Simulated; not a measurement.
# O2CoLi, LDA +U: a self-consistent calculation at fixed positions

Program: an electronic-structure code (development build), plane waves with its own PAW datasets. The cell is strained, with displaced atoms. It was generated, and needn't be a real material.

## Input

Lengths are in Å, energies in eV and positions fractional. Keys for the starting density, mixing and convergence are left out.

```yaml
crystal:
  lattice:
    - [1.406789, 2.34874, -0.005947]
    - [-1.425026, 2.359269, -0.058522]
    - [0.093567, -1.631275, 4.752886]
  atoms:
    - { symbol: O, position: [0.172898, 0.281144, 0.670321] }
    - { symbol: O, position: [0.853378, 0.657238, 0.305836] }
    - { symbol: Co, position: [0.937046, 0.991306, 0.983839] }
    - { symbol: Li, position: [0.55942, 0.494994, 0.532846] }
kpoints:
  mp_grid: { grid: [7, 7, 4], shift: [0.5, 0.0, 0.5] }
magnetization:
  spin_polarized: true
scf:
  occupations: { method: gaussian, width: 0.0165 }
hamiltonian:
  pseudopotentials: { kind: paw }
  xc: lda
  hubbard:
    projectors: all-electron-ortho-atomic
    sites: [{ species: Co, l: d, u_eff: 6.95 }]
basis:
  ecutwfc: 420
```

## Result

- Free energy: -6369.6098 eV per cell, -1592.4024 eV per atom (its zero depends on the PAW datasets)
- Energy extrapolated to zero smearing: -6369.6096 eV per cell
- Valence electrons: 32
- k-points at the start of the run: 98
- Spin: collinear
- Total spin moment of the cell: about 2.0 μB

Electrons near each atom are the smooth valence density's integral over a sphere (radii in Å: O 0.95, Co 1.39, Li 1.40). The spheres may overlap, only waves up to 11 Å⁻¹ are summed, and the values aren't ionic charges. The spin moments are the program's own, from other spheres that don't overlap.

| Atom | Electrons | Spin moment, μB |
|---|---|---|
| O 1 | 5.66 | -0.16 |
| O 2 | 5.54 | -0.36 |
| Co 3 | 16.48 | 2.41 |
| Li 4 | 6.54 | 0.00 |

Eigenvalues of the Hubbard occupation matrices (spin up; spin down):

- Co 3 3d: 0.95 0.98 0.99 0.99 1.00; 0.07 0.11 0.19 0.98 0.99

Long-wave Fourier components of the smooth valence density, as its integral over the cell times exp(-iG·r), in electrons:

| h k l | d, Å | Re | Im |
|---|---|---|---|
| 0 0 1 | 4.728 | 7.78 | 1.67 |
| 1 0 0 | 2.391 | 12.4 | 4.47 |
| 0 1 0 | 2.380 | 6.44 | -0.03 |
| 0 0 2 | 2.364 | 7.34 | 0.74 |
| 0 1 -1 | 2.334 | 7.40 | -0.68 |
| 1 1 -1 | 2.332 | 10.2 | 4.00 |
| 1 0 -1 | 2.276 | 4.96 | 3.86 |
| 1 1 0 | 2.216 | 4.24 | 3.22 |
| 1 0 1 | 2.015 | 13.0 | 3.75 |
| 1 1 -2 | 1.985 | 15.3 | 2.21 |
| 0 1 1 | 1.965 | 16.4 | 2.73 |
| 0 1 -2 | 1.890 | 12.9 | -1.74 |
| 1 0 -2 | 1.824 | 8.64 | 1.37 |
| 1 1 1 | 1.788 | 8.94 | 5.78 |

This state isn't known to be the ground state.
